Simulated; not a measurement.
# HoCoGa5, PBE: a self-consistent calculation at fixed positions

Program: an electronic-structure code (development build), plane waves with its own PAW datasets. The cell is a known structure type with other elements put in, then strained and with its atoms displaced. It was generated, and needn't be a real material.

## Input

Lengths are in Å, energies in eV and positions fractional. Keys for the starting density, mixing and convergence are left out.

```yaml
crystal:
  lattice:
    - [4.272121, 0.025712, -0.012975]
    - [0.025712, 4.259974, -0.055558]
    - [-0.020832, -0.089197, 6.791712]
  atoms:
    - { symbol: Ho, position: [0.00341, 0.98541, 0.996868] }
    - { symbol: Co, position: [0.998098, 0.989304, 0.478917] }
    - { symbol: Ga, position: [0.508873, 0.489905, 8.1e-05] }
    - { symbol: Ga, position: [0.482206, 0.016528, 0.309242] }
    - { symbol: Ga, position: [0.033859, 0.493321, 0.320758] }
    - { symbol: Ga, position: [0.507693, 0.014858, 0.708248] }
    - { symbol: Ga, position: [0.991404, 0.482565, 0.693638] }
kpoints:
  mp_grid: { grid: [4, 4, 3], shift: [0.5, 0.0, 0.5] }
magnetization:
  spin_polarized: false
scf:
  occupations: { method: fermi_dirac }
  lower_state_search: "off"
hamiltonian:
  pseudopotentials: { kind: paw }
  xc: pbe
basis:
  ecutwfc: 420
```

## Result

- Free energy: -35361.2063 eV per cell, -5051.6009 eV per atom (its zero depends on the PAW datasets)
- Energy extrapolated to zero smearing: -35360.8708 eV per cell
- Valence electrons: 103
- k-points at the start of the run: 24
- Spin: not polarised

Electrons near each atom are the smooth valence density's integral over a sphere (radii in Å: Ho 1.40, Co 1.39, Ga 1.40). The spheres may overlap, only waves up to 11 Å⁻¹ are summed, and the values aren't ionic charges.

| Atom | Electrons |
|---|---|
| Ho 1 | 19.07 |
| Co 2 | 16.94 |
| Ga 3 | 11.97 |
| Ga 4 | 12.12 |
| Ga 5 | 12.17 |
| Ga 6 | 12.03 |
| Ga 7 | 12.07 |

Long-wave Fourier components of the smooth valence density, as its integral over the cell times exp(-iG·r), in electrons:

| h k l | d, Å | Re | Im |
|---|---|---|---|
| 0 0 1 | 6.790 | -1.62 | -0.92 |
| 1 0 0 | 4.272 | 20.3 | -1.92 |
| 0 1 0 | 4.259 | 20.4 | -1.86 |
| 0 1 -1 | 3.651 | -7.58 | 2.50 |
| 1 0 -1 | 3.625 | -6.01 | 2.44 |
| 1 0 1 | 3.606 | -13.7 | -0.31 |
| 0 1 1 | 3.566 | -6.22 | -0.47 |
| 0 0 2 | 3.395 | 8.44 | 7.05 |
| 1 1 0 | 3.034 | -0.80 | 3.30 |
| 1 -1 0 | 2.998 | -0.74 | -2.87 |
| 1 1 -1 | 2.794 | 20.1 | 1.48 |
| 1 -1 1 | 2.757 | 21.3 | -4.51 |
| 1 1 1 | 2.747 | 22.8 | -2.27 |
| 1 -1 -1 | 2.728 | 20.9 | 0.24 |

This state isn't known to be the ground state.
